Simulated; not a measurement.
# O2Br6Pa2, PBE: a self-consistent calculation at fixed positions

Program: an electronic-structure code (development build), plane waves with its own PAW datasets. The cell is a crystal's, with a point defect. It was generated, and needn't be a real material.

## Input

Lengths are in Å, energies in eV and positions fractional. Keys for the starting density, mixing and convergence are left out.

```yaml
crystal:
  lattice:
    - [0.020187, 3.934718, -0.013924]
    - [8.482171, -1.923264, 0.051808]
    - [3.718253, 0.050292, -8.899007]
  atoms:
    - { symbol: O, position: [0.734594, 0.459573, 0.577307] }
    - { symbol: O, position: [0.269986, 0.541128, 0.416695] }
    - { symbol: Br, position: [0.199057, 0.388293, 0.687173] }
    - { symbol: Pa, position: [0.814047, 0.61479, 0.314519] }
    - { symbol: Br, position: [0.333888, 0.663798, 0.747438] }
    - { symbol: Br, position: [0.673945, 0.339029, 0.243626] }
    - { symbol: Br, position: [0.619189, 0.239467, 0.933241] }
    - { symbol: Br, position: [0.384823, 0.762086, 0.062675] }
    - { symbol: Pa, position: [0.041776, 0.092112, 0.646402] }
    - { symbol: Br, position: [0.954238, 0.902821, 0.3529] }
kpoints:
  mp_grid: { grid: [5, 3, 2], shift: [0.5, 0.0, 0.0] }
magnetization:
  spin_polarized: false
scf:
  occupations: { method: cold, width: 0.1593 }
  lower_state_search: "off"
hamiltonian:
  pseudopotentials: { kind: paw }
  xc: pbe
total_charge: -1
basis:
  ecutwfc: 420
```

## Result

- Free energy: -45126.4263 eV per cell, -4512.6426 eV per atom (its zero depends on the PAW datasets)
- Energy extrapolated to zero smearing: -45126.3917 eV per cell
- Valence electrons: 81
- k-points at the start of the run: 16
- Spin: not polarised

Electrons near each atom are the smooth valence density's integral over a sphere (radii in Å: O 0.95, Br 1.40, Pa 1.40). The spheres may overlap, only waves up to 11 Å⁻¹ are summed, and the values aren't ionic charges.

| Atom | Electrons |
|---|---|
| O 1 | 5.51 |
| O 2 | 5.70 |
| Br 3 | 6.19 |
| Pa 4 | 9.87 |
| Br 5 | 6.06 |
| Br 6 | 6.14 |
| Br 7 | 6.02 |
| Br 8 | 6.11 |
| Pa 9 | 9.65 |
| Br 10 | 6.18 |

Long-wave Fourier components of the smooth valence density, as its integral over the cell times exp(-iG·r), in electrons:

| h k l | d, Å | Re | Im |
|---|---|---|---|
| 0 0 1 | 8.918 | -15.8 | -0.64 |
| 0 1 0 | 7.853 | -15.6 | 0.94 |
| 0 1 1 | 7.470 | 20.3 | 6.12 |
| 0 1 -1 | 5.022 | -3.89 | -5.24 |
| 0 1 2 | 4.726 | -4.61 | -5.86 |
| 0 0 2 | 4.459 | -9.28 | -0.84 |
| 0 2 1 | 4.237 | -15.2 | 3.17 |
| 0 2 0 | 3.926 | 2.24 | -5.25 |
| 1 0 0 | 3.823 | 2.71 | 1.93 |
| 1 -1 0 | 3.810 | 1.95 | -1.69 |
| 0 2 2 | 3.735 | 3.95 | 1.73 |
| 1 0 1 | 3.647 | -0.89 | -0.08 |
| 1 -1 -1 | 3.618 | 0.05 | -0.56 |
| 1 -1 1 | 3.401 | -19.7 | 1.63 |

This state isn't known to be the ground state.
